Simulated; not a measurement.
# La3Br3Ga, a composed functional: a self-consistent calculation at fixed positions

Program: an electronic-structure code (development build), plane waves with its own PAW datasets. The cell is a slab in vacuum. It was generated, and needn't be a real material.

## Input

Lengths are in Å, energies in eV and positions fractional. Keys for the starting density, mixing and convergence are left out.

```yaml
crystal:
  lattice:
    - [6.036161, 0.0, 0.0]
    - [-0.077846, -6.093062, 0.0]
    - [0.0, 0.0, 17.341152]
  atoms:
    - { symbol: La, position: [0.027148, 0.484723, 0.273652] }
    - { symbol: La, position: [0.513822, 0.489048, 0.091254] }
    - { symbol: La, position: [0.506872, 0.993181, 0.278343] }
    - { symbol: Br, position: [0.016665, 0.035267, 0.26749] }
    - { symbol: Br, position: [0.011014, 0.500396, 0.087026] }
    - { symbol: Br, position: [0.489725, 0.993827, 0.092802] }
    - { symbol: Ga, position: [0.505074, 0.522821, 0.262038] }
kpoints:
  mp_grid: { grid: [3, 3, 1], shift: [0.5, 0.0, 0.0] }
magnetization:
  spin_polarized: false
scf:
  occupations: { method: fermi_dirac }
  lower_state_search: "off"
hamiltonian:
  pseudopotentials: { kind: paw }
  xc:
    exchange: { pbe: { weight: 1.0, kappa: 0.789, mu: 0.2732 } }
    correlation: pbe
basis:
  ecutwfc: 420
```

## Result

- Free energy: -31153.8797 eV per cell, -4450.5542 eV per atom (its zero depends on the PAW datasets)
- Energy extrapolated to zero smearing: -31153.7922 eV per cell
- Valence electrons: 67
- k-points at the start of the run: 5
- Spin: not polarised

Electrons near each atom are the smooth valence density's integral over a sphere (radii in Å: La 1.40, Br 1.40, Ga 1.40). The spheres may overlap, only waves up to 11 Å⁻¹ are summed, and the values aren't ionic charges.

| Atom | Electrons |
|---|---|
| La 1 | 8.24 |
| La 2 | 8.19 |
| La 3 | 8.21 |
| Br 4 | 6.21 |
| Br 5 | 6.12 |
| Br 6 | 6.11 |
| Ga 7 | 12.12 |

Long-wave Fourier components of the smooth valence density, as its integral over the cell times exp(-iG·r), in electrons:

| h k l | d, Å | Re | Im |
|---|---|---|---|
| 0 0 1 | 17.341 | 15.3 | -53.6 |
| 0 0 2 | 8.671 | -27.3 | -10.9 |
| 0 1 0 | 6.093 | -14.5 | -0.30 |
| 1 0 0 | 6.036 | -14.6 | -1.32 |
| 0 0 3 | 5.780 | 9.21 | 12.1 |
| 0 1 1 | 5.748 | -6.60 | 10.4 |
| 0 1 -1 | 5.748 | -6.34 | -10.8 |
| 1 0 1 | 5.700 | -6.97 | 11.1 |
| 1 0 -1 | 5.700 | -4.52 | -10.9 |
| 0 1 2 | 4.985 | 3.11 | 5.87 |
| 0 1 -2 | 4.985 | 3.48 | -6.31 |
| 1 0 2 | 4.954 | 4.15 | 6.55 |
| 1 0 -2 | 4.954 | 3.62 | -4.54 |
| 0 0 4 | 4.335 | 14.8 | -24.9 |

This state isn't known to be the ground state.
